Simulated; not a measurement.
# TlHgSe3O6, r2SCAN with spin-orbit coupling: a self-consistent calculation at fixed positions

Program: an electronic-structure code (development build), plane waves with its own PAW datasets. The cell is a known structure type with other elements put in, at an estimated volume. It was generated, and needn't be a real material.

## Input

Lengths are in Å, energies in eV and positions fractional. Keys for the starting density, mixing and convergence are left out.

```yaml
crystal:
  lattice:
    - [6.109584, 0.0, 0.0]
    - [0.0, 6.109584, 0.0]
    - [0.0, 0.0, 6.109584]
  atoms:
    - { symbol: Tl, position: [0.0, 0.0, 0.0] }
    - { symbol: Hg, position: [0.5, 0.5, 0.5] }
    - { symbol: Se, position: [0.0, 0.5, 0.5] }
    - { symbol: Se, position: [0.5, 0.0, 0.5] }
    - { symbol: Se, position: [0.5, 0.5, 0.0] }
    - { symbol: O, position: [0.0, 0.24, 0.5] }
    - { symbol: O, position: [0.0, 0.76, 0.5] }
    - { symbol: O, position: [0.5, 0.0, 0.24] }
    - { symbol: O, position: [0.5, 0.0, 0.76] }
    - { symbol: O, position: [0.24, 0.5, 0.0] }
    - { symbol: O, position: [0.76, 0.5, 0.0] }
kpoints:
  mp_grid: { grid: [3, 3, 3], shift: [0.0, 0.0, 0.0] }
magnetization:
  noncollinear: true
  spin_orbit: true
scf:
  occupations: { method: fermi_dirac, width: 0.1107 }
hamiltonian:
  pseudopotentials: { kind: paw_fr }
  xc: r2scan
basis:
  ecutwfc: 500
```

## Result

- Free energy: -45044.8615 eV per cell, -4094.9874 eV per atom (its zero depends on the PAW datasets)
- Energy extrapolated to zero smearing: -45044.7695 eV per cell
- Valence electrons: 117
- k-points at the start of the run: 4
- Spin: spinor wavefunctions, with every site's spin moment under 0.01 μB

Electrons near each atom are the smooth valence density's integral over a sphere (radii in Å: Tl 1.40, Hg 1.40, Se 1.40, O 0.95). The spheres may overlap, only waves up to 11 Å⁻¹ are summed, and the values aren't ionic charges.

| Atom | Electrons |
|---|---|
| Tl 1 | 11.02 |
| Hg 2 | 18.52 |
| Se 3 | 16.98 |
| Se 4 | 16.98 |
| Se 5 | 16.98 |
| O 6 | 5.76 |
| O 7 | 5.76 |
| O 8 | 5.76 |
| O 9 | 5.76 |
| O 10 | 5.76 |
| O 11 | 5.76 |

Long-wave Fourier components of the smooth valence density, as its integral over the cell times exp(-iG·r), in electrons:

| h k l | d, Å | Re | Im |
|---|---|---|---|
| 0 0 1 | 6.110 | -20.3 | 0.00 |
| 0 1 0 | 6.110 | -20.3 | 0.00 |
| 1 0 0 | 6.110 | -20.3 | 0.00 |
| 0 1 1 | 4.320 | 1.63 | 0.00 |
| 0 1 -1 | 4.320 | 1.63 | 0.00 |
| 1 0 1 | 4.320 | 1.63 | 0.00 |
| 1 0 -1 | 4.320 | 1.63 | 0.00 |
| 1 1 0 | 4.320 | 1.63 | 0.00 |
| 1 -1 0 | 4.320 | 1.63 | 0.00 |
| 1 1 1 | 3.527 | 27.0 | 0.00 |
| 1 1 -1 | 3.527 | 27.0 | 0.00 |
| 1 -1 1 | 3.527 | 27.0 | 0.00 |
| 1 -1 -1 | 3.527 | 27.0 | 0.00 |
| 0 0 2 | 3.055 | 61.2 | 0.00 |

This state isn't known to be the ground state.
